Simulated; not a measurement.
# TlS2Cr, r2SCAN: a self-consistent calculation at fixed positions

Program: an electronic-structure code (development build), plane waves with its own PAW datasets. The cell is disordered. It was generated, and needn't be a real material.

## Input

Lengths are in Å, energies in eV and positions fractional. Keys for the starting density, mixing and convergence are left out.

```yaml
crystal:
  lattice:
    - [4.30098, 0.808352, -0.052917]
    - [-0.552101, 4.609638, -1.025544]
    - [-0.560047, -0.486135, 4.308072]
  atoms:
    - { symbol: Tl, position: [0.809529, 0.936965, 0.602102] }
    - { symbol: S, position: [0.811141, 0.522111, 0.996587] }
    - { symbol: Cr, position: [0.374172, 0.156213, 0.103596] }
    - { symbol: S, position: [0.265118, 0.518222, 0.703659] }
kpoints:
  mp_grid: { grid: [4, 4, 5], shift: [0.5, 0.0, 0.0] }
magnetization:
  spin_polarized: false
scf:
  occupations: { method: cold, width: 0.0421 }
  lower_state_search: "off"
hamiltonian:
  pseudopotentials: { kind: paw }
  xc: r2scan
basis:
  ecutwfc: 500
```

## Result

- Free energy: -16648.4143 eV per cell, -4162.1036 eV per atom (its zero depends on the PAW datasets)
- Energy extrapolated to zero smearing: -16648.4145 eV per cell
- Valence electrons: 39
- k-points at the start of the run: 40
- Spin: not polarised

Electrons near each atom are the smooth valence density's integral over a sphere (radii in Å: Tl 1.40, S 1.32, Cr 1.40). The spheres may overlap, only waves up to 11 Å⁻¹ are summed, and the values aren't ionic charges.

| Atom | Electrons |
|---|---|
| Tl 1 | 11.30 |
| S 2 | 5.20 |
| Cr 3 | 12.74 |
| S 4 | 5.18 |

Long-wave Fourier components of the smooth valence density, as the integral over the cell of the density times exp(-iG·r), in electrons:

| h k l | d, Å | Re | Im |
|---|---|---|---|
| 0 1 0 | 4.526 | 6.85 | -4.81 |
| 1 0 0 | 4.321 | -3.40 | 0.43 |
| 0 0 1 | 4.119 | 4.22 | 2.51 |
| 0 1 -1 | 3.635 | 3.59 | -6.93 |
| 1 0 -1 | 3.224 | -0.83 | -13.1 |
| 1 1 0 | 3.158 | -10.4 | 9.47 |
| 1 -1 0 | 3.094 | 6.16 | -4.08 |
| 1 1 -1 | 3.003 | -3.20 | -13.1 |
| 1 0 1 | 2.786 | -11.1 | -2.05 |
| 0 1 1 | 2.674 | -8.08 | -8.76 |
| 1 -1 1 | 2.603 | -11.6 | -11.0 |
| 1 -1 -1 | 2.362 | 6.26 | -12.0 |
| 0 2 -1 | 2.294 | 1.79 | -13.8 |
| 0 2 0 | 2.263 | 2.82 | -4.24 |

This state isn't known to be the ground state. Spin polarisation was switched off, and a magnetic state may lie much lower.
